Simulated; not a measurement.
# GeAu2Y2, PBE: a self-consistent calculation at fixed positions

Program: an electronic-structure code (development build), plane waves with its own PAW datasets. The cell is a crystal's, with a point defect. It was generated, and needn't be a real material.

## Input

Lengths are in Å, energies in eV and positions fractional. Keys for the starting density, mixing and convergence are left out.

```yaml
crystal:
  lattice:
    - [2.236135, 3.478899, 0.017215]
    - [-2.214818, 3.466592, -0.071428]
    - [0.146906, -0.051873, 7.592362]
  atoms:
    - { symbol: Ge, position: [0.688686, 0.647909, 0.328156] }
    - { symbol: Au, position: [0.2997, 0.334282, 0.243466] }
    - { symbol: Au, position: [0.607203, 0.686942, 0.748056] }
    - { symbol: "Y", position: [0.970591, 0.014357, 0.036922] }
    - { symbol: "Y", position: [0.060554, 0.007461, 0.531891] }
kpoints:
  mp_grid: { grid: [5, 5, 3], shift: [0.0, 0.5, 0.5] }
magnetization:
  spin_polarized: false
scf:
  occupations: { method: fermi_dirac }
  lower_state_search: "off"
hamiltonian:
  pseudopotentials: { kind: paw }
  xc: pbe
basis:
  ecutwfc: 420
```

## Result

- Free energy: -38293.9533 eV per cell, -7658.7907 eV per atom (its zero depends on the PAW datasets)
- Energy extrapolated to zero smearing: -38293.9115 eV per cell
- Valence electrons: 74
- k-points at the start of the run: 38
- Spin: not polarised

Electrons near each atom are the smooth valence density's integral over a sphere (radii in Å: Ge 1.40, Au 1.40, Y 1.40). The spheres may overlap, only waves up to 11 Å⁻¹ are summed, and the values aren't ionic charges.

| Atom | Electrons |
|---|---|
| Ge 1 | 13.32 |
| Au 2 | 18.19 |
| Au 3 | 17.86 |
| Y 4 | 8.84 |
| Y 5 | 8.94 |

Long-wave Fourier components of the smooth valence density, as its integral over the cell times exp(-iG·r), in electrons:

| h k l | d, Å | Re | Im |
|---|---|---|---|
| 0 0 1 | 7.587 | -5.73 | -11.8 |
| 0 0 2 | 3.794 | -21.8 | 2.03 |
| 1 0 0 | 3.756 | -6.77 | 4.26 |
| 0 1 0 | 3.735 | -5.81 | 8.62 |
| 1 1 0 | 3.472 | -6.23 | -13.7 |
| 0 1 -1 | 3.407 | 18.5 | -11.6 |
| 1 0 1 | 3.401 | -9.14 | -5.03 |
| 1 0 -1 | 3.333 | 13.0 | 1.01 |
| 0 1 1 | 3.298 | -12.9 | 1.88 |
| 1 1 -1 | 3.175 | -11.4 | -1.66 |
| 1 1 1 | 3.140 | 16.3 | 16.3 |
| 0 1 -2 | 2.718 | 27.7 | 2.61 |
| 1 0 2 | 2.704 | 13.4 | -8.13 |
| 1 0 -2 | 2.636 | 28.5 | 3.90 |

This state isn't known to be the ground state.
